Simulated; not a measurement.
# Br6B2, r2SCAN: a self-consistent calculation at fixed positions

Program: an electronic-structure code (development build), plane waves with its own PAW datasets. The cell is a known structure type with other elements put in, at an estimated volume. It was generated, and needn't be a real material.

## Input

Lengths are in Å, energies in eV and positions fractional. Keys for the starting density, mixing and convergence are left out.

```yaml
crystal:
  lattice:
    - [3.181848, 5.511118, 0.0]
    - [-3.181848, 5.511118, 0.0]
    - [0.0, 0.0, 6.855627]
  atoms:
    - { symbol: Br, position: [0.0455, 0.3308, 0.25] }
    - { symbol: Br, position: [0.6692, 0.3763, 0.75] }
    - { symbol: Br, position: [0.6237, 0.0455, 0.25] }
    - { symbol: Br, position: [0.9545, 0.6692, 0.75] }
    - { symbol: Br, position: [0.3308, 0.6237, 0.25] }
    - { symbol: Br, position: [0.3763, 0.9545, 0.75] }
    - { symbol: B, position: [0.3333, 0.3334, 0.25] }
    - { symbol: B, position: [0.6666, 0.6667, 0.75] }
kpoints:
  mp_grid: { grid: [3, 3, 3], shift: [0.0, 0.0, 0.0] }
magnetization:
  spin_polarized: false
scf:
  occupations: { method: gaussian, width: 0.2 }
  lower_state_search: "off"
hamiltonian:
  pseudopotentials: { kind: paw }
  xc: r2scan
basis:
  ecutwfc: 500
```

## Result

- Free energy: -17074.6373 eV per cell, -2134.3297 eV per atom (its zero depends on the PAW datasets)
- Energy extrapolated to zero smearing: -17074.6373 eV per cell
- Valence electrons: 48
- k-points at the start of the run: 10
- Spin: not polarised

Electrons near each atom are the smooth valence density's integral over a sphere (radii in Å: Br 1.40, B 1.15). The spheres may overlap, only waves up to 11 Å⁻¹ are summed, and the values aren't ionic charges.

| Atom | Electrons |
|---|---|
| Br 1 | 6.28 |
| Br 2 | 6.28 |
| Br 3 | 6.28 |
| Br 4 | 6.28 |
| Br 5 | 6.28 |
| Br 6 | 6.28 |
| B 7 | 3.37 |
| B 8 | 3.37 |

Long-wave Fourier components of the smooth valence density, as its integral over the cell times exp(-iG·r), in electrons:

| h k l | d, Å | Re | Im |
|---|---|---|---|
| 0 1 0 | 5.511 | -4.78 | 0.00 |
| 1 0 0 | 5.511 | -4.78 | 0.00 |
| 1 1 0 | 5.511 | -4.77 | 0.00 |
| 0 1 1 | 4.295 | -7.38 | 0.00 |
| 0 1 -1 | 4.295 | 7.38 | 0.00 |
| 1 0 1 | 4.295 | -7.38 | 0.00 |
| 1 0 -1 | 4.295 | 7.38 | 0.00 |
| 1 1 1 | 4.295 | 7.38 | 0.00 |
| 1 1 -1 | 4.295 | -7.38 | 0.00 |
| 0 0 2 | 3.428 | -24.1 | 0.00 |
| 1 -1 0 | 3.182 | -5.95 | 0.00 |
| 1 2 0 | 3.182 | -5.95 | 0.00 |
| 2 1 0 | 3.182 | -5.95 | 0.00 |
| 0 1 2 | 2.911 | 2.58 | 0.00 |

This state isn't known to be the ground state.
